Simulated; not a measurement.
# MnW, PBE: a self-consistent calculation at fixed positions

Program: an electronic-structure code (development build), plane waves with its own PAW datasets. The cell is a known structure type with other elements put in, then strained and with its atoms displaced. It was generated, and needn't be a real material.

## Input

Lengths are in Å, energies in eV and positions fractional. Keys for the starting density, mixing and convergence are left out.

```yaml
crystal:
  lattice:
    - [2.972671, -0.014178, 0.035432]
    - [-0.014178, 2.975839, -0.02734]
    - [0.035432, -0.02734, 2.914736]
  atoms:
    - { symbol: Mn, position: [0.992911, 0.979069, 0.995798] }
    - { symbol: W, position: [0.521449, 0.477024, 0.508881] }
kpoints:
  mp_grid: { grid: [6, 6, 6], shift: [0.0, 0.5, 0.0] }
magnetization:
  spin_polarized: false
scf:
  occupations: { method: fermi_dirac }
  lower_state_search: "off"
hamiltonian:
  pseudopotentials: { kind: paw }
  xc: pbe
basis:
  ecutwfc: 420
```

## Result

- Free energy: -14283.3520 eV per cell, -7141.6760 eV per atom (its zero depends on the PAW datasets)
- Energy extrapolated to zero smearing: -14283.3089 eV per cell
- Valence electrons: 29
- k-points at the start of the run: 108
- Spin: not polarised

Electrons near each atom are the smooth valence density's integral over a sphere (radii in Å: Mn 1.40, W 1.40). The spheres may overlap, only waves up to 11 Å⁻¹ are summed, and the values aren't ionic charges.

| Atom | Electrons |
|---|---|
| Mn 1 | 15.36 |
| W 2 | 12.81 |

Long-wave Fourier components of the smooth valence density, as its integral over the cell times exp(-iG·r), in electrons:

| h k l | d, Å | Re | Im |
|---|---|---|---|
| 0 1 0 | 2.975 | 3.11 | 0.32 |
| 1 0 0 | 2.972 | 3.18 | 1.47 |
| 0 0 1 | 2.914 | 3.17 | 0.68 |
| 1 -1 0 | 2.112 | 12.0 | -1.87 |
| 1 0 1 | 2.106 | 12.0 | -0.25 |
| 0 1 -1 | 2.101 | 12.0 | 1.67 |
| 1 1 0 | 2.093 | 11.9 | 1.41 |
| 0 1 1 | 2.063 | 11.7 | 1.57 |
| 1 0 -1 | 2.056 | 11.7 | -0.18 |
| 1 -1 1 | 1.735 | 3.64 | 0.54 |
| 1 1 1 | 1.703 | 3.35 | 1.35 |
| 1 1 -1 | 1.697 | 3.41 | 0.74 |
| 1 -1 -1 | 1.686 | 3.49 | -0.12 |
| 0 2 0 | 1.488 | 6.56 | 1.81 |

This state isn't known to be the ground state.
